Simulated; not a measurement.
# Hg4Pr2, PBE: a self-consistent calculation at fixed positions

Program: an electronic-structure code (development build), plane waves with its own PAW datasets. The cell is a known structure type with other elements put in, then strained and with its atoms displaced. It was generated, and needn't be a real material.

## Input

Lengths are in Å, energies in eV and positions fractional. Keys for the starting density, mixing and convergence are left out.

```yaml
crystal:
  lattice:
    - [2.243274, 3.988425, 0.037542]
    - [-2.536564, 4.157755, -0.065936]
    - [0.160799, -0.025474, 7.326996]
  atoms:
    - { symbol: Hg, position: [0.319516, 0.310266, 0.038387] }
    - { symbol: Hg, position: [0.677184, 0.679459, 0.532283] }
    - { symbol: Hg, position: [0.328157, 0.300185, 0.42126] }
    - { symbol: Hg, position: [0.615126, 0.679139, 0.951059] }
    - { symbol: Pr, position: [0.04636, 0.989615, 0.245227] }
    - { symbol: Pr, position: [0.002595, 0.98444, 0.759447] }
kpoints:
  mp_grid: { grid: [5, 4, 3], shift: [0.5, 0.0, 0.0] }
magnetization:
  spin_polarized: false
scf:
  occupations: { method: fermi_dirac }
  lower_state_search: "off"
hamiltonian:
  pseudopotentials: { kind: paw }
  xc: pbe
basis:
  ecutwfc: 420
```

## Result

- Free energy: -69122.9699 eV per cell, -11520.4950 eV per atom (its zero depends on the PAW datasets)
- Energy extrapolated to zero smearing: -69122.5362 eV per cell
- Valence electrons: 106
- k-points at the start of the run: 31
- Spin: not polarised

Electrons near each atom are the smooth valence density's integral over a sphere (radii in Å: Hg 1.40, Pr 1.40). The spheres may overlap, only waves up to 11 Å⁻¹ are summed, and the values aren't ionic charges.

| Atom | Electrons |
|---|---|
| Hg 1 | 18.82 |
| Hg 2 | 18.75 |
| Hg 3 | 18.83 |
| Hg 4 | 18.82 |
| Pr 5 | 10.54 |
| Pr 6 | 10.46 |

Long-wave Fourier components of the smooth valence density, as its integral over the cell times exp(-iG·r), in electrons:

| h k l | d, Å | Re | Im |
|---|---|---|---|
| 0 0 1 | 7.322 | 2.17 | -3.86 |
| 0 1 0 | 4.246 | -7.69 | 0.20 |
| 1 1 0 | 4.065 | -19.2 | -5.71 |
| 1 0 0 | 3.990 | -16.4 | -5.87 |
| 0 1 -1 | 3.740 | 16.3 | -1.49 |
| 0 0 2 | 3.661 | 31.5 | 8.42 |
| 0 1 1 | 3.610 | -16.9 | -1.02 |
| 1 1 -1 | 3.561 | -6.84 | -5.29 |
| 1 0 1 | 3.555 | -19.6 | -4.68 |
| 1 1 1 | 3.547 | 16.3 | 3.05 |
| 1 0 -1 | 3.455 | 12.7 | -5.36 |
| 0 1 -2 | 2.831 | -27.2 | 3.47 |
| 1 0 2 | 2.744 | -25.2 | -2.58 |
| 1 1 -2 | 2.727 | -29.5 | -2.96 |

This state isn't known to be the ground state.
